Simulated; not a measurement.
# CF2H2, B3LYP: a self-consistent calculation at fixed positions

Program: an electronic-structure code (development build), plane waves with its own PAW datasets. The system is an isolated atom, molecule or cluster in a periodic box.

## Input

Lengths are in Å, energies in eV and positions fractional. Keys for the starting density, mixing and convergence are left out.

```yaml
crystal:
  lattice:
    - [9.52507, 0.0, 0.0]
    - [0.0, 9.516754, 0.0]
    - [0.0, 0.0, 9.318833]
  atoms:
    - { symbol: C, position: [0.46395177, 0.509303288, 0.496470866] }
    - { symbol: F, position: [0.597122236, 0.549878378, 0.441331264] }
    - { symbol: F, position: [0.49132249, 0.403229808, 0.588206061] }
    - { symbol: H, position: [0.402877764, 0.47896742, 0.411793939] }
    - { symbol: H, position: [0.415130651, 0.596770192, 0.549076761] }
kpoints:
  mp_grid: { grid: [1, 1, 1], shift: [0, 0, 0] }
magnetization:
  spin_polarized: false
scf:
  occupations: { method: fixed }
hamiltonian:
  pseudopotentials: { kind: paw }
  xc: b3lyp
basis:
  ecutwfc: 420
```

## Result

- Free energy: -1905.1732 eV per cell, -381.0346 eV per atom (its zero depends on the PAW datasets)
- Valence electrons: 20
- k-points at the start of the run: 1
- Spin: not polarised

Electrons near each atom are the smooth valence density's integral over a sphere (radii in Å: C 1.06, F 0.96, H 0.66). The spheres may overlap, only waves up to 11 Å⁻¹ are summed, and the values aren't ionic charges.

| Atom | Electrons |
|---|---|
| C 1 | 5.12 |
| F 2 | 6.80 |
| F 3 | 6.86 |
| H 4 | 0.99 |
| H 5 | 0.92 |

Long-wave Fourier components of the smooth valence density, as its integral over the cell times exp(-iG·r), in electrons:

| h k l | d, Å | Re | Im |
|---|---|---|---|
| 1 0 0 | 9.525 | -17.6 | 1.89 |
| 0 1 0 | 9.517 | -17.5 | -1.22 |
| 0 0 1 | 9.319 | -17.6 | 0.86 |
| 1 1 0 | 6.732 | 14.2 | -0.20 |
| 1 -1 0 | 6.732 | 16.6 | -3.43 |
| 1 0 1 | 6.661 | 16.9 | -3.06 |
| 1 0 -1 | 6.661 | 14.0 | -0.41 |
| 0 1 1 | 6.658 | 18.0 | 0.48 |
| 0 1 -1 | 6.658 | 12.8 | 1.04 |
| 1 1 1 | 5.457 | -16.2 | 1.67 |
| 1 1 -1 | 5.457 | -8.75 | -0.61 |
| 1 -1 1 | 5.457 | -13.5 | 3.11 |
| 1 -1 -1 | 5.457 | -15.7 | 2.47 |
| 2 0 0 | 4.763 | 11.9 | -2.56 |

This state isn't known to be the ground state.
